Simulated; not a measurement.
# B2Os3Lu, LDA: a self-consistent calculation at fixed positions

Program: an electronic-structure code (development build), plane waves with its own PAW datasets. The cell is strained, with displaced atoms. It was generated, and needn't be a real material.

## Input

Lengths are in Å, energies in eV and positions fractional. Keys for the starting density, mixing and convergence are left out.

```yaml
crystal:
  lattice:
    - [5.820992, -0.013487, -0.015184]
    - [-2.922177, 4.68411, -0.054575]
    - [-0.008529, -0.04032, 3.130161]
  atoms:
    - { symbol: B, position: [0.326957, 0.672681, 0.012342] }
    - { symbol: B, position: [0.664149, 0.343027, 0.020671] }
    - { symbol: Os, position: [0.496982, 0.995695, 0.49054] }
    - { symbol: Os, position: [0.486882, 0.493774, 0.490409] }
    - { symbol: Os, position: [0.985186, 0.498118, 0.493341] }
    - { symbol: Lu, position: [0.998278, 0.991395, 0.992318] }
kpoints:
  mp_grid: { grid: [4, 4, 6], shift: [0.0, 0.0, 0.0] }
magnetization:
  spin_polarized: false
scf:
  occupations: { method: fermi_dirac }
  lower_state_search: "off"
hamiltonian:
  pseudopotentials: { kind: paw }
  xc: lda
basis:
  ecutwfc: 420
```

## Result

- Free energy: -48148.9225 eV per cell, -8024.8204 eV per atom (its zero depends on the PAW datasets)
- Energy extrapolated to zero smearing: -48148.8475 eV per cell
- Valence electrons: 79
- k-points at the start of the run: 52
- Spin: not polarised

Electrons near each atom are the smooth valence density's integral over a sphere (radii in Å: B 1.15, Os 1.40, Lu 1.40). The spheres may overlap, only waves up to 11 Å⁻¹ are summed, and the values aren't ionic charges.

| Atom | Electrons |
|---|---|
| B 1 | 3.11 |
| B 2 | 3.13 |
| Os 3 | 15.11 |
| Os 4 | 14.99 |
| Os 5 | 15.01 |
| Lu 6 | 22.88 |

Long-wave Fourier components of the smooth valence density, as its integral over the cell times exp(-iG·r), in electrons:

| h k l | d, Å | Re | Im |
|---|---|---|---|
| 1 -1 0 | 4.953 | 6.25 | -1.49 |
| 1 0 0 | 4.931 | 6.27 | 0.06 |
| 0 1 0 | 4.676 | 6.21 | 0.95 |
| 0 0 1 | 3.129 | -7.89 | -1.04 |
| 2 -1 0 | 2.910 | 10.7 | -2.85 |
| 1 -2 0 | 2.754 | 10.1 | -0.44 |
| 1 1 0 | 2.743 | 10.1 | 0.70 |
| 1 0 -1 | 2.664 | 22.7 | -1.33 |
| 1 -1 1 | 2.657 | 22.6 | 0.70 |
| 1 -1 -1 | 2.635 | 22.5 | -1.75 |
| 0 1 -1 | 2.633 | 22.5 | -0.14 |
| 1 0 1 | 2.620 | 22.4 | 1.70 |
| 0 1 1 | 2.570 | 21.9 | 2.28 |
| 2 -2 0 | 2.476 | 35.5 | 0.21 |

This state isn't known to be the ground state.
